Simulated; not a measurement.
# In2Ge4Pr4, r2SCAN +U: a self-consistent calculation at fixed positions

Program: an electronic-structure code (development build), plane waves with its own PAW datasets. The cell is strained, with displaced atoms. It was generated, and needn't be a real material.

## Input

Lengths are in Å, energies in eV and positions fractional. Keys for the starting density, mixing and convergence are left out.

```yaml
crystal:
  lattice:
    - [7.635245, -0.084536, -0.01095]
    - [-0.084536, 7.625215, -0.110332]
    - [-0.00632, -0.063675, 4.291109]
  atoms:
    - { symbol: In, position: [0.000515, 0.997005, 0.010442] }
    - { symbol: In, position: [0.503675, 0.50366, 0.006604] }
    - { symbol: Ge, position: [0.380683, 0.87842, 0.009825] }
    - { symbol: Ge, position: [0.113846, 0.389043, 0.999202] }
    - { symbol: Ge, position: [0.616578, 0.116241, 0.988311] }
    - { symbol: Ge, position: [0.88056, 0.624373, 0.996637] }
    - { symbol: Pr, position: [0.181107, 0.673603, 0.501974] }
    - { symbol: Pr, position: [0.319209, 0.186473, 0.498125] }
    - { symbol: Pr, position: [0.820436, 0.321722, 0.502519] }
    - { symbol: Pr, position: [0.683016, 0.814679, 0.517129] }
kpoints:
  mp_grid: { grid: [3, 3, 4], shift: [0.5, 0.5, 0.5] }
magnetization:
  spin_polarized: false
scf:
  occupations: { method: fermi_dirac }
hamiltonian:
  pseudopotentials: { kind: paw }
  xc: r2scan
  hubbard:
    projectors: all-electron-ortho-atomic
    sites: [{ species: Pr, l: f, u: 6.69, j: 0.97 }]
basis:
  ecutwfc: 500
```

## Result

- Free energy: -56225.6400 eV per cell, -5622.5640 eV per atom (its zero depends on the PAW datasets)
- Energy extrapolated to zero smearing: -56225.5469 eV per cell
- Valence electrons: 134
- k-points at the start of the run: 18
- Spin: not polarised

Electrons near each atom are the smooth valence density's integral over a sphere (radii in Å: In 1.40, Ge 1.40, Pr 1.40). The spheres may overlap, only waves up to 11 Å⁻¹ are summed, and the values aren't ionic charges.

| Atom | Electrons |
|---|---|
| In 1 | 11.45 |
| In 2 | 11.48 |
| Ge 3 | 13.07 |
| Ge 4 | 13.10 |
| Ge 5 | 13.07 |
| Ge 6 | 13.12 |
| Pr 7 | 10.40 |
| Pr 8 | 10.38 |
| Pr 9 | 10.39 |
| Pr 10 | 10.38 |

Eigenvalues of the Hubbard occupation matrices (for one spin):

- Pr 7 4f: 0.00 0.00 0.01 0.01 0.01 0.01 0.99
- Pr 8 4f: 0.00 0.00 0.00 0.01 0.01 0.01 0.99
- Pr 9 4f: 0.00 0.00 0.00 0.01 0.01 0.01 0.99
- Pr 10 4f: 0.00 0.00 0.01 0.01 0.01 0.01 0.99

Long-wave Fourier components of the smooth valence density, as its integral over the cell times exp(-iG·r), in electrons:

| h k l | d, Å | Re | Im |
|---|---|---|---|
| 1 0 0 | 7.634 | 0.34 | 0.43 |
| 0 1 0 | 7.621 | -1.39 | 1.46 |
| 1 -1 0 | 5.454 | -11.9 | 0.17 |
| 1 1 0 | 5.335 | -12.5 | 0.55 |
| 0 0 1 | 4.290 | 32.3 | 0.42 |
| 2 0 0 | 3.817 | 3.27 | -0.15 |
| 0 2 0 | 3.811 | 2.81 | -0.38 |
| 0 1 -1 | 3.786 | 0.59 | 1.60 |
| 1 0 -1 | 3.745 | 1.93 | 0.65 |
| 1 0 1 | 3.734 | -1.92 | 0.04 |
| 0 1 1 | 3.692 | 0.79 | 1.31 |
| 2 -1 0 | 3.444 | 10.2 | 1.23 |
| 1 -2 0 | 3.440 | -9.15 | -1.66 |
| 1 -1 1 | 3.403 | -2.18 | -1.13 |

This state isn't known to be the ground state.
